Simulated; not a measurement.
# Ni2F4, a composed functional: a self-consistent calculation at fixed positions

Program: an electronic-structure code (development build), plane waves with its own PAW datasets. The cell is a known structure type with other elements put in, then strained and with its atoms displaced. It was generated, and needn't be a real material.

## Input

Lengths are in Å, energies in eV and positions fractional. Keys for the starting density, mixing and convergence are left out.

```yaml
crystal:
  lattice:
    - [4.41913, -0.039201, 0.007464]
    - [-0.038774, 4.4733, -0.007406]
    - [-0.365902, -0.002086, 3.340104]
  atoms:
    - { symbol: Ni, position: [0.998353, 0.007731, 0.009285], spin: 2.0 }
    - { symbol: Ni, position: [0.493171, 0.50373, 0.515837], spin: -2.0 }
    - { symbol: F, position: [0.291569, 0.302339, 0.035797] }
    - { symbol: F, position: [0.201848, 0.797897, 0.449317] }
    - { symbol: F, position: [0.695217, 0.700283, 0.954653] }
    - { symbol: F, position: [0.804315, 0.200955, 0.546081] }
kpoints:
  mp_grid: { grid: [4, 4, 5], shift: [0, 0, 0] }
magnetization:
  spin_polarized: true
scf:
  occupations: { method: fermi_dirac }
hamiltonian:
  pseudopotentials: { kind: paw }
  xc:
    exchange: pbe
    correlation: pbe
    exx: { coeff: 0.342, omega: 0.176 }
basis:
  ecutwfc: 420
```

## Result

- Free energy: -14910.3937 eV per cell, -2485.0656 eV per atom (its zero depends on the PAW datasets)
- Energy extrapolated to zero smearing: -14910.3937 eV per cell
- Valence electrons: 64
- k-points at the start of the run: 42
- Spin: collinear
- Total spin moment of the cell: about 0.0 μB

Electrons near each atom are the smooth valence density's integral over a sphere (radii in Å: Ni 1.38, F 0.96). The spheres may overlap, only waves up to 11 Å⁻¹ are summed, and the values aren't ionic charges. The spin moments are the program's own, from other spheres that don't overlap.

| Atom | Electrons | Spin moment, μB |
|---|---|---|
| Ni 1 | 17.90 | 1.72 |
| Ni 2 | 17.79 | -1.73 |
| F 3 | 6.84 | -0.01 |
| F 4 | 6.83 | 0.01 |
| F 5 | 6.84 | -0.02 |
| F 6 | 6.81 | 0.02 |

Long-wave Fourier components of the smooth valence density, as its integral over the cell times exp(-iG·r), in electrons:

| h k l | d, Å | Re | Im |
|---|---|---|---|
| 0 1 0 | 4.473 | -0.20 | -0.33 |
| 1 0 0 | 4.393 | 0.25 | -0.73 |
| 0 0 1 | 3.341 | 0.20 | 0.75 |
| 1 -1 0 | 3.162 | 29.4 | 2.49 |
| 1 1 0 | 3.107 | 29.2 | -0.74 |
| 1 0 -1 | 2.808 | 25.2 | 2.75 |
| 0 1 -1 | 2.681 | 18.8 | 1.18 |
| 0 1 1 | 2.672 | 19.6 | -3.04 |
| 1 0 1 | 2.532 | 13.5 | -1.64 |
| 1 -1 -1 | 2.388 | 18.3 | -0.74 |
| 1 1 -1 | 2.369 | -17.9 | -0.93 |
| 0 2 0 | 2.236 | 8.24 | -1.59 |
| 1 -1 1 | 2.215 | 14.0 | 1.04 |
| 2 0 0 | 2.197 | 8.26 | 0.87 |

This state isn't known to be the ground state.
